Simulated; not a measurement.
# F4Se6, a composed functional: a self-consistent calculation at fixed positions

Program: an electronic-structure code (development build), plane waves with its own PAW datasets. The cell is a known structure type with other elements put in, at an estimated volume. It was generated, and needn't be a real material.

## Input

Lengths are in Å, energies in eV and positions fractional. Keys for the starting density, mixing and convergence are left out.

```yaml
crystal:
  lattice:
    - [6.260411, 0.0, 0.0]
    - [-3.130205, 5.421676, 0.0]
    - [-3.130205, 1.807225, 5.769594]
  atoms:
    - { symbol: F, position: [0.33, 0.67, 0.99] }
    - { symbol: F, position: [0.67, 0.33, 0.01] }
    - { symbol: F, position: [0.0, 0.0, 0.0] }
    - { symbol: Se, position: [0.588, 0.748, 0.753] }
    - { symbol: Se, position: [0.252, 0.087, 0.753] }
    - { symbol: Se, position: [0.913, 0.412, 0.753] }
    - { symbol: Se, position: [0.412, 0.252, 0.247] }
    - { symbol: Se, position: [0.748, 0.913, 0.247] }
    - { symbol: Se, position: [0.087, 0.588, 0.247] }
    - { symbol: F, position: [0.5, 0.5, 0.5] }
kpoints:
  mp_grid: { grid: [4, 4, 3], shift: [0.5, 0.5, 0.5] }
magnetization:
  spin_polarized: false
scf:
  occupations: { method: fermi_dirac }
  lower_state_search: "off"
hamiltonian:
  pseudopotentials: { kind: paw }
  xc:
    exchange: { pbe: { weight: 1.0, kappa: 0.993, mu: 0.1513 } }
    correlation: lda
total_charge: -1
basis:
  ecutwfc: 420
```

## Result

- Free energy: -36058.0930 eV per cell, -3605.8093 eV per atom (its zero depends on the PAW datasets)
- Energy extrapolated to zero smearing: -36057.8085 eV per cell
- Valence electrons: 125
- k-points at the start of the run: 24
- Spin: not polarised

Electrons near each atom are the smooth valence density's integral over a sphere (radii in Å: F 0.96, Se 1.40). The spheres may overlap, only waves up to 11 Å⁻¹ are summed, and the values aren't ionic charges.

| Atom | Electrons |
|---|---|
| F 1 | 6.60 |
| F 2 | 6.60 |
| F 3 | 6.61 |
| Se 4 | 14.50 |
| Se 5 | 14.50 |
| Se 6 | 14.50 |
| Se 7 | 14.50 |
| Se 8 | 14.50 |
| Se 9 | 14.50 |
| F 10 | 6.59 |

Long-wave Fourier components of the smooth valence density, as its integral over the cell times exp(-iG·r), in electrons:

| h k l | d, Å | Re | Im |
|---|---|---|---|
| 0 0 1 | 5.770 | 14.5 | 0.00 |
| 1 0 0 | 5.174 | -6.39 | 0.00 |
| 1 -1 -1 | 5.174 | -6.39 | 0.00 |
| 0 1 0 | 5.174 | -6.39 | 0.00 |
| 0 1 1 | 4.595 | 6.94 | 0.00 |
| 1 0 -1 | 4.595 | 6.94 | 0.00 |
| 1 -1 0 | 4.595 | 6.94 | 0.00 |
| 1 0 1 | 3.382 | 5.43 | 0.00 |
| 1 -1 -2 | 3.382 | 5.43 | 0.00 |
| 0 1 -1 | 3.382 | 5.43 | 0.00 |
| 1 1 0 | 3.130 | -11.0 | 0.00 |
| 1 -2 -1 | 3.130 | -11.0 | 0.00 |
| 2 -1 -1 | 3.130 | -11.0 | 0.00 |
| 0 1 2 | 2.918 | -6.00 | 0.00 |

This state isn't known to be the ground state.
